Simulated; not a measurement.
# In3CAu2Hg2, a composed functional: a self-consistent calculation at fixed positions

Program: an electronic-structure code (development build), plane waves with its own PAW datasets. The cell is a crystal's, with a point defect. It was generated, and needn't be a real material.

## Input

Lengths are in Å, energies in eV and positions fractional. Keys for the starting density, mixing and convergence are left out.

```yaml
crystal:
  lattice:
    - [4.511255, 0.002773, -0.020512]
    - [2.252353, -5.286793, -0.009275]
    - [0.033019, 0.001338, -7.282833]
  atoms:
    - { symbol: In, position: [0.363774, 0.271883, 0.935722] }
    - { symbol: In, position: [0.639136, 0.728744, 0.447443] }
    - { symbol: C, position: [0.646757, 0.727938, 0.055415] }
    - { symbol: In, position: [0.365297, 0.269249, 0.555719] }
    - { symbol: Au, position: [0.795376, 0.407967, 0.74826] }
    - { symbol: Au, position: [0.213947, 0.575035, 0.248857] }
    - { symbol: Hg, position: [0.071712, 0.852015, 0.746613] }
    - { symbol: Hg, position: [0.922763, 0.155011, 0.250233] }
kpoints:
  mp_grid: { grid: [4, 4, 3], shift: [0.5, 0.0, 0.0] }
magnetization:
  spin_polarized: false
scf:
  occupations: { method: fermi_dirac, width: 0.0245 }
  lower_state_search: "off"
hamiltonian:
  pseudopotentials: { kind: paw }
  xc: { exchange: { pbe: 0.38, b88: 0.62 }, correlation: pbe }
total_charge: 1
basis:
  ecutwfc: 420
```

## Result

- Free energy: -71116.9462 eV per cell, -8889.6183 eV per atom (its zero depends on the PAW datasets)
- Energy extrapolated to zero smearing: -71116.9397 eV per cell
- Valence electrons: 120
- k-points at the start of the run: 24
- Spin: not polarised

Electrons near each atom are the smooth valence density's integral over a sphere (radii in Å: In 1.40, C 1.06, Au 1.40, Hg 1.40). The spheres may overlap, only waves up to 11 Å⁻¹ are summed, and the values aren't ionic charges.

| Atom | Electrons |
|---|---|
| In 1 | 11.39 |
| In 2 | 11.37 |
| C 3 | 2.98 |
| In 4 | 11.47 |
| Au 5 | 17.86 |
| Au 6 | 17.75 |
| Hg 7 | 18.44 |
| Hg 8 | 18.44 |

Long-wave Fourier components of the smooth valence density, as its integral over the cell times exp(-iG·r), in electrons:

| h k l | d, Å | Re | Im |
|---|---|---|---|
| 0 0 1 | 7.283 | -8.25 | 3.51 |
| 0 1 0 | 5.288 | -12.7 | -9.11 |
| 0 1 -1 | 4.280 | 0.10 | -7.07 |
| 0 1 1 | 4.278 | 0.98 | -5.09 |
| 1 0 0 | 4.151 | 14.6 | -4.34 |
| 1 1 0 | 4.148 | 14.1 | 5.16 |
| 0 0 2 | 3.641 | -34.1 | 3.23 |
| 1 0 1 | 3.620 | -1.87 | -5.18 |
| 1 1 1 | 3.617 | 8.78 | 3.29 |
| 1 0 -1 | 3.593 | 9.05 | -3.43 |
| 1 1 -1 | 3.591 | -1.52 | 5.26 |
| 0 1 -2 | 3.000 | 5.53 | -1.27 |
| 0 1 2 | 2.999 | 1.07 | -2.36 |
| 1 -1 0 | 2.780 | 7.56 | -1.68 |

This state isn't known to be the ground state.
